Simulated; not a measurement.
# Au2Sb4La2, PBE: a self-consistent calculation at fixed positions

Program: an electronic-structure code (development build), plane waves with its own PAW datasets. The cell is disordered. It was generated, and needn't be a real material.

## Input

Lengths are in Å, energies in eV and positions fractional. Keys for the starting density, mixing and convergence are left out.

```yaml
crystal:
  lattice:
    - [5.852019, 0.833505, -0.451984]
    - [-0.4564, 5.401429, 1.043744]
    - [0.089108, -1.172146, 6.639228]
  atoms:
    - { symbol: Au, position: [0.539591, 0.189577, 0.648445] }
    - { symbol: Au, position: [0.925065, 0.095537, 0.867869] }
    - { symbol: Sb, position: [0.303711, 0.077958, 0.132904] }
    - { symbol: Sb, position: [0.026329, 0.142126, 0.445642] }
    - { symbol: La, position: [0.470503, 0.691012, 0.452784] }
    - { symbol: La, position: [0.105839, 0.587061, 0.003797] }
    - { symbol: Sb, position: [0.670062, 0.346764, 0.13187] }
    - { symbol: Sb, position: [0.58482, 0.782155, 0.9163] }
kpoints:
  mp_grid: { grid: [3, 3, 3], shift: [0.5, 0.0, 0.5] }
magnetization:
  spin_polarized: false
scf:
  occupations: { method: fermi_dirac }
  lower_state_search: "off"
hamiltonian:
  pseudopotentials: { kind: paw }
  xc: pbe
basis:
  ecutwfc: 420
```

## Result

- Free energy: -64737.2570 eV per cell, -8092.1571 eV per atom (its zero depends on the PAW datasets)
- Energy extrapolated to zero smearing: -64737.1574 eV per cell
- Valence electrons: 120
- k-points at the start of the run: 14
- Spin: not polarised

Electrons near each atom are the smooth valence density's integral over a sphere (radii in Å: Au 1.40, Sb 1.40, La 1.40). The spheres may overlap, only waves up to 11 Å⁻¹ are summed, and the values aren't ionic charges.

| Atom | Electrons |
|---|---|
| Au 1 | 17.88 |
| Au 2 | 18.02 |
| Sb 3 | 13.41 |
| Sb 4 | 13.03 |
| La 5 | 8.26 |
| La 6 | 8.34 |
| Sb 7 | 13.30 |
| Sb 8 | 13.33 |

Long-wave Fourier components of the smooth valence density, as its integral over the cell times exp(-iG·r), in electrons:

| h k l | d, Å | Re | Im |
|---|---|---|---|
| 0 0 1 | 6.716 | 18.5 | 6.33 |
| 1 0 0 | 5.901 | -11.7 | 8.61 |
| 0 1 0 | 5.514 | 24.3 | -26.7 |
| 1 0 -1 | 4.638 | 16.9 | 7.82 |
| 0 1 1 | 4.301 | -0.85 | 18.8 |
| 1 0 1 | 4.253 | -8.90 | 3.83 |
| 0 1 -1 | 4.223 | -0.56 | -2.05 |
| 1 1 0 | 4.118 | 14.5 | -13.5 |
| 1 -1 0 | 3.945 | 2.16 | 4.37 |
| 1 1 -1 | 3.587 | 12.4 | -4.22 |
| 1 -1 -1 | 3.513 | 11.8 | -0.20 |
| 1 1 1 | 3.440 | -18.1 | -3.10 |
| 0 0 2 | 3.358 | 14.4 | -1.87 |
| 1 -1 1 | 3.300 | -17.1 | -0.71 |

This state isn't known to be the ground state.
